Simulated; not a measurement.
# BrBi2FeO4, a composed functional: a self-consistent calculation at fixed positions

Program: an electronic-structure code (development build), plane waves with its own PAW datasets. The cell is a known structure type with other elements put in, then strained and with its atoms displaced. It was generated, and needn't be a real material.

## Input

Lengths are in Å, energies in eV and positions fractional. Keys for the starting density, mixing and convergence are left out.

```yaml
crystal:
  lattice:
    - [3.867789, -0.034907, 0.115846]
    - [-0.034907, 3.752905, 0.043216]
    - [0.27257, 0.10168, 8.560284]
  atoms:
    - { symbol: Br, position: [0.99608, 0.010708, 0.50399] }
    - { symbol: Bi, position: [0.500297, 0.516824, 0.71789] }
    - { symbol: Bi, position: [0.516725, 0.527445, 0.276348] }
    - { symbol: Fe, position: [0.984431, 0.001518, 0.998028] }
    - { symbol: O, position: [0.498796, 0.020982, 0.844759] }
    - { symbol: O, position: [0.984401, 0.505299, 0.852936] }
    - { symbol: O, position: [0.493611, 0.009146, 0.154346] }
    - { symbol: O, position: [0.997965, 0.494537, 0.151699] }
kpoints:
  mp_grid: { grid: [3, 3, 1], shift: [0, 0, 0] }
magnetization:
  spin_polarized: false
scf:
  occupations: { method: fermi_dirac }
hamiltonian:
  pseudopotentials: { kind: paw }
  xc:
    exchange: pbe
    correlation: pbe
    exx: { coeff: 0.381, omega: 0.247 }
basis:
  ecutwfc: 420
```

## Result

The hybrid ran on the mesh above. Its free energy and density were then corrected to a 5×5×2 mesh, by adding the change that a PBE run showed between the two meshes.

- Free energy: -34331.6118 eV per cell, -4291.4515 eV per atom (its zero depends on the PAW datasets)
- Valence electrons: 77
- k-points at the start of the run: 5
- Spin: not polarised

Electrons near each atom are the smooth valence density's integral over a sphere (radii in Å: Br 1.40, Bi 1.40, Fe 1.40, O 0.95). The spheres may overlap, only waves up to 11 Å⁻¹ are summed, and the values aren't ionic charges.

| Atom | Electrons |
|---|---|
| Br 1 | 6.17 |
| Bi 2 | 12.75 |
| Bi 3 | 12.85 |
| Fe 4 | 14.90 |
| O 5 | 5.68 |
| O 6 | 5.67 |
| O 7 | 5.70 |
| O 8 | 5.70 |

Long-wave Fourier components of the smooth valence density, as its integral over the cell times exp(-iG·r), in electrons:

| h k l | d, Å | Re | Im |
|---|---|---|---|
| 0 0 1 | 8.546 | 17.3 | 0.17 |
| 0 0 2 | 4.273 | -8.77 | -0.53 |
| 1 0 0 | 3.862 | -2.65 | 2.68 |
| 0 1 0 | 3.752 | -2.45 | 1.28 |
| 1 0 1 | 3.604 | 12.6 | 1.29 |
| 0 1 1 | 3.466 | 12.1 | -0.55 |
| 1 0 -1 | 3.440 | 11.6 | 1.00 |
| 0 1 -1 | 3.405 | 10.9 | -1.13 |
| 1 0 2 | 2.958 | 27.9 | 1.06 |
| 0 1 2 | 2.854 | 26.6 | -1.36 |
| 0 0 3 | 2.849 | -0.57 | 1.32 |
| 0 1 -2 | 2.786 | 26.0 | -2.32 |
| 1 0 -2 | 2.780 | 27.8 | -0.35 |
| 1 -1 0 | 2.717 | 10.1 | 1.12 |

This state isn't known to be the ground state.
